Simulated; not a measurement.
# ZrIr3, r2SCAN: a self-consistent calculation at fixed positions

Program: an electronic-structure code (development build), plane waves with its own PAW datasets. The cell matches entry 1523584 of the Crystallography Open Database, at 1.042 times its volume per atom.

## Input

Lengths are in Å, energies in eV and positions fractional. Keys for the starting density, mixing and convergence are left out.

```yaml
crystal:
  lattice:
    - [3.993955, 0.0, 0.0]
    - [0.0, 3.993955, 0.0]
    - [0.0, 0.0, 3.993955]
  atoms:
    - { symbol: Zr, position: [0.0, 0.0, 0.0] }
    - { symbol: Ir, position: [0.0, 0.5, 0.5] }
    - { symbol: Ir, position: [0.5, 0.0, 0.5] }
    - { symbol: Ir, position: [0.5, 0.5, 0.0] }
kpoints:
  mp_grid: { grid: [5, 5, 5], shift: [0.0, 0.0, 0.0] }
magnetization:
  spin_polarized: false
scf:
  occupations: { method: fermi_dirac }
  lower_state_search: "off"
hamiltonian:
  pseudopotentials: { kind: paw }
  xc: r2scan
basis:
  ecutwfc: 500
```

## Result

- Free energy: -40044.4359 eV per cell, -10011.1090 eV per atom (its zero depends on the PAW datasets)
- Energy extrapolated to zero smearing: -40044.4015 eV per cell
- Valence electrons: 63
- k-points at the start of the run: 10
- Spin: not polarised

Electrons near each atom are the smooth valence density's integral over a sphere (radii in Å: Zr 1.40, Ir 1.40). The spheres may overlap, only waves up to 11 Å⁻¹ are summed, and the values aren't ionic charges.

| Atom | Electrons |
|---|---|
| Zr 1 | 10.24 |
| Ir 2 | 16.09 |
| Ir 3 | 16.09 |
| Ir 4 | 16.09 |

Long-wave Fourier components of the smooth valence density, as its integral over the cell times exp(-iG·r), in electrons:

| h k l | d, Å | Re | Im |
|---|---|---|---|
| 0 0 1 | 3.994 | -4.64 | 0.00 |
| 0 1 0 | 3.994 | -4.64 | 0.00 |
| 1 0 0 | 3.994 | -4.64 | 0.00 |
| 0 1 1 | 2.824 | -3.90 | 0.00 |
| 0 1 -1 | 2.824 | -3.90 | 0.00 |
| 1 0 1 | 2.824 | -3.90 | 0.00 |
| 1 0 -1 | 2.824 | -3.90 | 0.00 |
| 1 1 0 | 2.824 | -3.90 | 0.00 |
| 1 -1 0 | 2.824 | -3.90 | 0.00 |
| 1 1 1 | 2.306 | 25.6 | 0.00 |
| 1 1 -1 | 2.306 | 25.6 | 0.00 |
| 1 -1 1 | 2.306 | 25.6 | 0.00 |
| 1 -1 -1 | 2.306 | 25.6 | 0.00 |
| 0 0 2 | 1.997 | 20.1 | 0.00 |

This state isn't known to be the ground state.
